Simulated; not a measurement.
# In3Pd3Ir3, a composed functional: a self-consistent calculation at fixed positions

Program: an electronic-structure code (development build), plane waves with its own PAW datasets. The cell is a known structure type with other elements put in, at an estimated volume. It was generated, and needn't be a real material.

## Input

Lengths are in Å, energies in eV and positions fractional. Keys for the starting density, mixing and convergence are left out.

```yaml
crystal:
  lattice:
    - [7.04777, 0.0, 0.0]
    - [-3.523885, 6.103549, 0.0]
    - [0.0, 0.0, 3.533069]
  atoms:
    - { symbol: In, position: [0.245, 0.0, 0.0] }
    - { symbol: In, position: [0.755, 0.755, 0.0] }
    - { symbol: In, position: [0.0, 0.245, 0.0] }
    - { symbol: Pd, position: [0.0, 0.0, 0.5] }
    - { symbol: Ir, position: [0.585, 0.0, 0.5] }
    - { symbol: Ir, position: [0.415, 0.415, 0.5] }
    - { symbol: Ir, position: [0.0, 0.585, 0.5] }
    - { symbol: Pd, position: [0.3333, 0.6667, 0.0] }
    - { symbol: Pd, position: [0.6667, 0.3333, 0.0] }
kpoints:
  mp_grid: { grid: [3, 3, 5], shift: [0.0, 0.0, 0.0] }
magnetization:
  spin_polarized: false
scf:
  occupations: { method: fermi_dirac }
  lower_state_search: "off"
hamiltonian:
  pseudopotentials: { kind: paw }
  xc: { exchange: { rpbe: 0.57, b88: 0.43 }, correlation: lyp }
basis:
  ecutwfc: 420
```

## Result

- Free energy: -73601.9522 eV per cell, -8177.9947 eV per atom (its zero depends on the PAW datasets)
- Energy extrapolated to zero smearing: -73601.8234 eV per cell
- Valence electrons: 144
- k-points at the start of the run: 12
- Spin: not polarised

Electrons near each atom are the smooth valence density's integral over a sphere (radii in Å: In 1.40, Pd 1.40, Ir 1.40). The spheres may overlap, only waves up to 11 Å⁻¹ are summed, and the values aren't ionic charges.

| Atom | Electrons |
|---|---|
| In 1 | 11.78 |
| In 2 | 11.78 |
| In 3 | 11.78 |
| Pd 4 | 17.98 |
| Ir 5 | 15.78 |
| Ir 6 | 15.78 |
| Ir 7 | 15.78 |
| Pd 8 | 17.46 |
| Pd 9 | 17.46 |

Long-wave Fourier components of the smooth valence density, as its integral over the cell times exp(-iG·r), in electrons:

| h k l | d, Å | Re | Im |
|---|---|---|---|
| 1 0 0 | 6.104 | 1.09 | 0.00 |
| 0 1 0 | 6.104 | 1.09 | 0.00 |
| 1 -1 0 | 6.104 | 1.07 | 0.00 |
| 0 0 1 | 3.533 | 4.31 | 0.00 |
| 1 1 0 | 3.524 | 16.9 | 5.15 |
| 2 -1 0 | 3.524 | 16.9 | -5.15 |
| 1 -2 0 | 3.524 | 16.9 | 5.15 |
| 0 1 1 | 3.058 | -8.21 | 0.00 |
| 0 1 -1 | 3.058 | -8.21 | 0.00 |
| 1 0 1 | 3.058 | -8.21 | 0.00 |
| 1 0 -1 | 3.058 | -8.21 | 0.00 |
| 1 -1 1 | 3.058 | -8.22 | 0.00 |
| 1 -1 -1 | 3.058 | -8.22 | 0.00 |
| 2 0 0 | 3.052 | 12.3 | 0.00 |

This state isn't known to be the ground state.
